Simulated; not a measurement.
# Na2Fe2F6Er2S4Tl2, PBE: a self-consistent calculation at fixed positions

Program: an electronic-structure code (development build), plane waves with its own PAW datasets. The cell is a stack of two films. It was generated, and needn't be a real material.

## Input

Lengths are in Å, energies in eV and positions fractional. Keys for the starting density, mixing and convergence are left out.

```yaml
crystal:
  lattice:
    - [3.6099, -0.030628, -0.004143]
    - [1.768125, 4.310923, 0.045086]
    - [-0.025884, 0.24507, 22.400281]
  atoms:
    - { symbol: Na, position: [0.224789, 0.416636, 0.320653] }
    - { symbol: Na, position: [0.699207, 0.388432, 0.145552] }
    - { symbol: Fe, position: [0.392013, 0.910653, 0.055305] }
    - { symbol: Fe, position: [0.404737, 0.875177, 0.228028] }
    - { symbol: F, position: [0.549654, 0.674576, 0.318464] }
    - { symbol: F, position: [0.398334, 0.029494, 0.140361] }
    - { symbol: F, position: [0.08363, 0.672614, 0.071077] }
    - { symbol: F, position: [0.807039, 0.176598, 0.242241] }
    - { symbol: F, position: [0.804329, 0.114241, 0.034063] }
    - { symbol: F, position: [0.022712, 0.632471, 0.214942] }
    - { symbol: Er, position: [0.89341, 0.876107, 0.474912] }
    - { symbol: Er, position: [0.512349, 0.561376, 0.790009] }
    - { symbol: S, position: [0.245867, 0.258377, 0.422069] }
    - { symbol: S, position: [0.802644, 0.887335, 0.710645] }
    - { symbol: S, position: [0.448681, 0.599183, 0.543065] }
    - { symbol: S, position: [0.152084, 0.227461, 0.840321] }
    - { symbol: Tl, position: [0.226551, 0.298592, 0.627242] }
    - { symbol: Tl, position: [0.835247, 0.937123, 0.931702] }
kpoints:
  mp_grid: { grid: [5, 4, 1], shift: [0.0, 0.5, 0.0] }
magnetization:
  spin_polarized: false
scf:
  occupations: { method: fermi_dirac }
  lower_state_search: "off"
hamiltonian:
  pseudopotentials: { kind: paw }
  xc: pbe
basis:
  ecutwfc: 420
```

## Result

- Free energy: -67459.2550 eV per cell, -3747.7364 eV per atom (its zero depends on the PAW datasets)
- Energy extrapolated to zero smearing: -67458.4648 eV per cell
- Valence electrons: 186
- k-points at the start of the run: 10
- Spin: not polarised

Electrons near each atom are the smooth valence density's integral over a sphere (radii in Å: Na 1.40, Fe 1.40, F 0.96, Er 1.40, S 1.32, Tl 1.40). The spheres may overlap, only waves up to 11 Å⁻¹ are summed, and the values aren't ionic charges.

| Atom | Electrons |
|---|---|
| Na 1 | 8.65 |
| Na 2 | 8.29 |
| Fe 3 | 15.65 |
| Fe 4 | 15.21 |
| F 5 | 6.67 |
| F 6 | 6.70 |
| F 7 | 6.70 |
| F 8 | 6.64 |
| F 9 | 6.70 |
| F 10 | 6.67 |
| Er 11 | 20.01 |
| Er 12 | 20.01 |
| S 13 | 5.33 |
| S 14 | 5.18 |
| S 15 | 5.36 |
| S 16 | 5.40 |
| Tl 17 | 11.20 |
| Tl 18 | 11.19 |

Long-wave Fourier components of the smooth valence density, as its integral over the cell times exp(-iG·r), in electrons:

| h k l | d, Å | Re | Im |
|---|---|---|---|
| 0 0 1 | 22.396 | 12.6 | -24.5 |
| 0 0 2 | 11.198 | -9.21 | -11.2 |
| 0 0 3 | 7.465 | -21.5 | -10.2 |
| 0 0 4 | 5.599 | 26.0 | -12.8 |
| 0 0 5 | 4.479 | 3.31 | -28.9 |
| 0 1 0 | 4.325 | 14.0 | 23.0 |
| 0 1 1 | 4.264 | 21.4 | -13.7 |
| 0 1 -1 | 4.229 | 6.03 | 18.8 |
| 0 1 2 | 4.064 | 29.5 | -4.50 |
| 0 1 -2 | 4.005 | 38.8 | 14.8 |
| 0 1 3 | 3.778 | 10.2 | -9.43 |
| 0 0 6 | 3.733 | -3.92 | 15.7 |
| 0 1 -3 | 3.707 | -6.60 | -15.4 |
| 0 1 4 | 3.459 | 18.5 | 61.5 |

This state isn't known to be the ground state.
